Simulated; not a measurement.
# Na4Al2Pb2, r2SCAN: a self-consistent calculation at fixed positions

Program: an electronic-structure code (development build), plane waves with its own PAW datasets. The cell is a known structure type with other elements put in, at an estimated volume. It was generated, and needn't be a real material.

## Input

Lengths are in Å, energies in eV and positions fractional. Keys for the starting density, mixing and convergence are left out.

```yaml
crystal:
  lattice:
    - [5.065712, 0.0, 0.0]
    - [-2.532856, 4.387035, 0.0]
    - [0.0, 0.0, 10.082848]
  atoms:
    - { symbol: Na, position: [0.3333, 0.6667, 0.5808] }
    - { symbol: Na, position: [0.6666, 0.3333, 0.0808] }
    - { symbol: Na, position: [0.3333, 0.6667, 0.9192] }
    - { symbol: Na, position: [0.6667, 0.3334, 0.4192] }
    - { symbol: Al, position: [0.0, 0.0, 0.25] }
    - { symbol: Al, position: [0.0, 0.0, 0.75] }
    - { symbol: Pb, position: [0.3333, 0.6667, 0.25] }
    - { symbol: Pb, position: [0.6666, 0.3333, 0.75] }
kpoints:
  mp_grid: { grid: [4, 4, 2], shift: [0.0, 0.0, 0.5] }
magnetization:
  spin_polarized: false
scf:
  occupations: { method: fermi_dirac }
  lower_state_search: "off"
hamiltonian:
  pseudopotentials: { kind: paw }
  xc: r2scan
basis:
  ecutwfc: 500
```

## Result

- Free energy: -30877.3057 eV per cell, -3859.6632 eV per atom (its zero depends on the PAW datasets)
- Energy extrapolated to zero smearing: -30877.2237 eV per cell
- Valence electrons: 70
- k-points at the start of the run: 16
- Spin: not polarised

Electrons near each atom are the smooth valence density's integral over a sphere (radii in Å: Na 1.40, Al 1.40, Pb 1.40). The spheres may overlap, only waves up to 11 Å⁻¹ are summed, and the values aren't ionic charges.

| Atom | Electrons |
|---|---|
| Na 1 | 8.24 |
| Na 2 | 8.24 |
| Na 3 | 8.24 |
| Na 4 | 8.24 |
| Al 5 | 1.78 |
| Al 6 | 1.78 |
| Pb 7 | 12.14 |
| Pb 8 | 12.14 |

Long-wave Fourier components of the smooth valence density, as its integral over the cell times exp(-iG·r), in electrons:

| h k l | d, Å | Re | Im |
|---|---|---|---|
| 0 0 2 | 5.041 | -9.01 | 0.00 |
| 1 0 0 | 4.387 | -22.5 | -0.01 |
| 1 -1 0 | 4.387 | -22.6 | -0.01 |
| 0 1 0 | 4.387 | -22.5 | 0.00 |
| 1 0 1 | 4.023 | -4.43 | -0.01 |
| 1 0 -1 | 4.023 | 4.43 | 0.00 |
| 1 -1 1 | 4.023 | 4.43 | 0.00 |
| 1 -1 -1 | 4.023 | -4.43 | 0.00 |
| 0 1 1 | 4.023 | 4.44 | 0.00 |
| 0 1 -1 | 4.023 | -4.43 | 0.00 |
| 1 0 2 | 3.309 | -0.29 | 0.00 |
| 1 0 -2 | 3.309 | -0.29 | 0.00 |
| 1 -1 2 | 3.309 | -0.29 | 0.00 |
| 1 -1 -2 | 3.309 | -0.29 | 0.00 |

This state isn't known to be the ground state.
